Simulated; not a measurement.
# MgMo, HSE06: a self-consistent calculation at fixed positions

Program: an electronic-structure code (development build), plane waves with its own PAW datasets. The cell is a known structure type with other elements put in, at an estimated volume. It was generated, and needn't be a real material.

## Input

Lengths are in Å, energies in eV and positions fractional. Keys for the starting density, mixing and convergence are left out.

```yaml
crystal:
  lattice:
    - [0.0, 2.484426, 2.484426]
    - [2.484426, 0.0, 2.484426]
    - [2.484426, 2.484426, 0.0]
  atoms:
    - { symbol: Mg, position: [0.0, 0.0, 0.0] }
    - { symbol: Mo, position: [0.5, 0.5, 0.5] }
kpoints:
  mp_grid: { grid: [4, 4, 4], shift: [0, 0, 0] }
magnetization:
  spin_polarized: false
scf:
  occupations: { method: fermi_dirac }
hamiltonian:
  pseudopotentials: { kind: paw }
  xc: hse06
basis:
  ecutwfc: 420
```

## Result

The hybrid ran on the mesh above. Its free energy and density were then corrected to a 6×6×6 mesh, by adding the change that a PBE run showed between the two meshes.

- Free energy: -6878.5805 eV per cell, -3439.2903 eV per atom (its zero depends on the PAW datasets)
- Valence electrons: 24
- k-points at the start of the run: 8
- Spin: not polarised

Electrons near each atom are the smooth valence density's integral over a sphere (radii in Å: Mg 1.40, Mo 1.40). The spheres may overlap, only waves up to 11 Å⁻¹ are summed, and the values aren't ionic charges.

| Atom | Electrons |
|---|---|
| Mg 1 | 10.01 |
| Mo 2 | 12.67 |

Long-wave Fourier components of the smooth valence density, as its integral over the cell times exp(-iG·r), in electrons:

| h k l | d, Å | Re | Im |
|---|---|---|---|
| 0 0 1 | 2.869 | -0.32 | 0.00 |
| 0 1 0 | 2.869 | -0.32 | 0.00 |
| 1 0 0 | 2.869 | -0.32 | 0.00 |
| 1 1 1 | 2.869 | -0.32 | 0.00 |
| 0 1 1 | 2.484 | 12.6 | 0.00 |
| 1 0 1 | 2.484 | 12.6 | 0.00 |
| 1 1 0 | 2.484 | 12.6 | 0.00 |
| 1 2 1 | 1.757 | 8.61 | 0.00 |
| 2 1 1 | 1.757 | 8.61 | 0.00 |
| 0 1 -1 | 1.757 | 8.61 | 0.00 |
| 1 0 -1 | 1.757 | 8.61 | 0.00 |
| 1 1 2 | 1.757 | 8.61 | 0.00 |
| 1 -1 0 | 1.757 | 8.61 | 0.00 |
| 0 1 2 | 1.498 | 2.30 | 0.00 |

This state isn't known to be the ground state.
